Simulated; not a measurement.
# Ge3Ni3Gd3, r2SCAN: a self-consistent calculation at fixed positions

Program: an electronic-structure code (development build), plane waves with its own PAW datasets. The cell is a known structure type with other elements put in, at an estimated volume. It was generated, and needn't be a real material.

## Input

Lengths are in Å, energies in eV and positions fractional. Keys for the starting density, mixing and convergence are left out.

```yaml
crystal:
  lattice:
    - [3.42453103, 5.9314623, 0.0]
    - [-3.42453103, 5.9314623, 0.0]
    - [0.0, 0.0, 4.04450969]
  atoms:
    - { symbol: Ge, position: [0.0, 0.0, 0.0] }
    - { symbol: Ni, position: [0.24925, 0.75075, 0.5] }
    - { symbol: Ni, position: [0.75075, 0.0, 0.5] }
    - { symbol: Ni, position: [0.0, 0.24925, 0.5] }
    - { symbol: Gd, position: [0.58268, 0.41732, 0.0] }
    - { symbol: Gd, position: [0.41732, 0.0, 0.0] }
    - { symbol: Gd, position: [0.0, 0.58268, 0.0] }
    - { symbol: Ge, position: [0.3333, 0.3334, 0.5] }
    - { symbol: Ge, position: [0.6667, 0.6666, 0.5] }
kpoints:
  mp_grid: { grid: [3, 3, 5], shift: [0.0, 0.0, 0.5] }
magnetization:
  spin_polarized: false
scf:
  occupations: { method: cold, width: 0.061 }
hamiltonian:
  pseudopotentials: { kind: paw }
  xc: r2scan
basis:
  ecutwfc: 500
```

## Result

- Free energy: -58463.9040 eV per cell, -6495.9893 eV per atom (its zero depends on the PAW datasets)
- Energy extrapolated to zero smearing: -58463.9058 eV per cell
- Valence electrons: 150
- k-points at the start of the run: 12
- Spin: not polarised

Electrons near each atom are the smooth valence density's integral over a sphere (radii in Å: Ge 1.40, Ni 1.38, Gd 1.40). The spheres may overlap, only waves up to 11 Å⁻¹ are summed, and the values aren't ionic charges.

| Atom | Electrons |
|---|---|
| Ge 1 | 13.10 |
| Ni 2 | 17.50 |
| Ni 3 | 17.50 |
| Ni 4 | 17.50 |
| Gd 5 | 15.92 |
| Gd 6 | 15.92 |
| Gd 7 | 15.92 |
| Ge 8 | 13.25 |
| Ge 9 | 13.25 |

Long-wave Fourier components of the smooth valence density, as the integral over the cell of the density times exp(-iG·r), in electrons:

| h k l | d, Å | Re | Im |
|---|---|---|---|
| 1 1 0 | 5.931 | 5.49 | 0.00 |
| 1 0 0 | 5.931 | 5.49 | 0.00 |
| 0 1 0 | 5.931 | 5.48 | 0.00 |
| 0 0 1 | 4.045 | -18.3 | 0.00 |
| 2 1 0 | 3.425 | 2.73 | -7.18 |
| 1 2 0 | 3.425 | 2.73 | 7.18 |
| 1 -1 0 | 3.425 | 2.73 | 7.18 |
| 1 1 1 | 3.342 | -2.29 | 0.00 |
| 1 1 -1 | 3.342 | -2.29 | 0.00 |
| 1 0 1 | 3.342 | -2.29 | 0.00 |
| 1 0 -1 | 3.342 | -2.29 | 0.00 |
| 0 1 1 | 3.342 | -2.28 | 0.00 |
| 0 1 -1 | 3.342 | -2.28 | 0.00 |
| 2 2 0 | 2.966 | 7.25 | 0.00 |

This state isn't known to be the ground state. Spin polarisation was switched off, and a magnetic state may lie much lower.
